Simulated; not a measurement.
# Ba3Hg2As4, PBE: a self-consistent calculation at fixed positions

Program: an electronic-structure code (development build), plane waves with its own PAW datasets. The cell is a known structure type with other elements put in, then strained and with its atoms displaced. It was generated, and needn't be a real material.

## Input

Lengths are in Å, energies in eV and positions fractional. Keys for the starting density, mixing and convergence are left out.

```yaml
crystal:
  lattice:
    - [0.115741, 4.587755, -0.063851]
    - [8.651784, -2.0762, 0.236169]
    - [2.764236, 0.16742, -6.93879]
  atoms:
    - { symbol: Ba, position: [0.129594, 0.27934, 0.415374] }
    - { symbol: Ba, position: [0.850325, 0.700051, 0.578805] }
    - { symbol: Ba, position: [0.991798, 0.995247, 0.988887] }
    - { symbol: Hg, position: [0.314142, 0.648727, 0.959101] }
    - { symbol: Hg, position: [0.679024, 0.336381, 0.046099] }
    - { symbol: As, position: [0.223353, 0.406816, 0.826428] }
    - { symbol: As, position: [0.808371, 0.590599, 0.165985] }
    - { symbol: As, position: [0.485118, 0.986108, 0.691885] }
    - { symbol: As, position: [0.506073, 0.024255, 0.309769] }
kpoints:
  mp_grid: { grid: [4, 3, 3], shift: [0.5, 0.0, 0.0] }
magnetization:
  spin_polarized: false
scf:
  occupations: { method: fermi_dirac }
  lower_state_search: "off"
hamiltonian:
  pseudopotentials: { kind: paw }
  xc: pbe
basis:
  ecutwfc: 420
```

## Result

- Free energy: -64906.5561 eV per cell, -7211.8396 eV per atom (its zero depends on the PAW datasets)
- Energy extrapolated to zero smearing: -64906.5247 eV per cell
- Valence electrons: 130
- k-points at the start of the run: 18
- Spin: not polarised

Electrons near each atom are the smooth valence density's integral over a sphere (radii in Å: Ba 1.40, Hg 1.40, As 1.40). The spheres may overlap, only waves up to 11 Å⁻¹ are summed, and the values aren't ionic charges.

| Atom | Electrons |
|---|---|
| Ba 1 | 7.35 |
| Ba 2 | 7.33 |
| Ba 3 | 7.39 |
| Hg 4 | 18.67 |
| Hg 5 | 18.66 |
| As 6 | 14.04 |
| As 7 | 14.06 |
| As 8 | 13.94 |
| As 9 | 13.94 |

Long-wave Fourier components of the smooth valence density, as its integral over the cell times exp(-iG·r), in electrons:

| h k l | d, Å | Re | Im |
|---|---|---|---|
| 0 1 0 | 8.163 | -12.0 | -2.10 |
| 0 0 1 | 7.000 | 32.5 | 0.10 |
| 0 1 1 | 6.556 | -34.5 | 0.18 |
| 0 1 -1 | 4.585 | -24.1 | 0.05 |
| 1 0 0 | 4.454 | -18.0 | -0.84 |
| 1 -1 0 | 4.370 | -21.1 | -1.74 |
| 0 2 1 | 4.220 | -16.0 | 2.44 |
| 0 2 0 | 4.081 | 17.2 | -3.33 |
| 1 0 1 | 3.986 | 23.9 | -1.72 |
| 1 -1 -1 | 3.820 | 19.8 | -2.34 |
| 0 1 2 | 3.718 | -9.31 | 2.89 |
| 1 -1 1 | 3.603 | -26.0 | 2.96 |
| 1 1 0 | 3.570 | -14.2 | 2.86 |
| 1 0 -1 | 3.564 | -24.6 | 1.41 |

This state isn't known to be the ground state.
